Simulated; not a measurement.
# Br2, r2SCAN: a self-consistent calculation at fixed positions

Program: an electronic-structure code (development build), plane waves with its own PAW datasets. The system is an isolated atom, molecule or cluster in a periodic box.

## Input

Lengths are in Å, energies in eV and positions fractional. Keys for the starting density, mixing and convergence are left out.

```yaml
crystal:
  lattice:
    - [12.915431, 0.0, 0.0]
    - [0.0, 9.513172, 0.0]
    - [0.0, 0.0, 12.037557]
  atoms:
    - { symbol: Br, position: [0.456322, 0.201116, 0.428008] }
    - { symbol: Br, position: [0.554475, 0.118453, 0.649448] }
kpoints:
  mp_grid: { grid: [1, 1, 1], shift: [0.0, 0.0, 0.0] }
magnetization:
  spin_polarized: false
scf:
  occupations: { method: gaussian, width: 0.0285 }
  lower_state_search: "off"
hamiltonian:
  pseudopotentials: { kind: paw }
  xc: r2scan
basis:
  ecutwfc: 500
```

## Result

- Free energy: -5583.6778 eV per cell, -2791.8389 eV per atom (its zero depends on the PAW datasets)
- Energy extrapolated to zero smearing: -5583.6778 eV per cell
- Valence electrons: 14
- k-points at the start of the run: 1
- Spin: not polarised

Electrons near each atom are the smooth valence density's integral over a sphere (radii in Å: Br 1.40). The spheres may overlap, only waves up to 11 Å⁻¹ are summed, and the values aren't ionic charges.

| Atom | Electrons |
|---|---|
| Br 1 | 5.72 |
| Br 2 | 5.72 |

Long-wave Fourier components of the smooth valence density, as its integral over the cell times exp(-iG·r), in electrons:

| h k l | d, Å | Re | Im |
|---|---|---|---|
| 1 0 0 | 12.915 | -12.7 | 0.43 |
| 0 0 1 | 12.038 | -9.92 | 2.46 |
| 0 1 0 | 9.513 | 6.59 | -10.4 |
| 1 0 1 | 8.806 | 6.62 | -1.88 |
| 1 0 -1 | 8.806 | 11.3 | 2.41 |
| 1 1 0 | 7.660 | -6.11 | 10.3 |
| 1 -1 0 | 7.660 | -5.78 | -8.43 |
| 0 1 1 | 7.464 | -3.45 | 10.3 |
| 0 1 -1 | 7.464 | -5.11 | 4.86 |
| 1 1 1 | 6.462 | 2.41 | -8.09 |
| 1 1 -1 | 6.462 | 6.39 | -6.51 |
| 1 -1 1 | 6.462 | 2.69 | 2.39 |
| 1 -1 -1 | 6.462 | 3.93 | 10.5 |
| 2 0 0 | 6.458 | 9.29 | -0.63 |

This state isn't known to be the ground state.
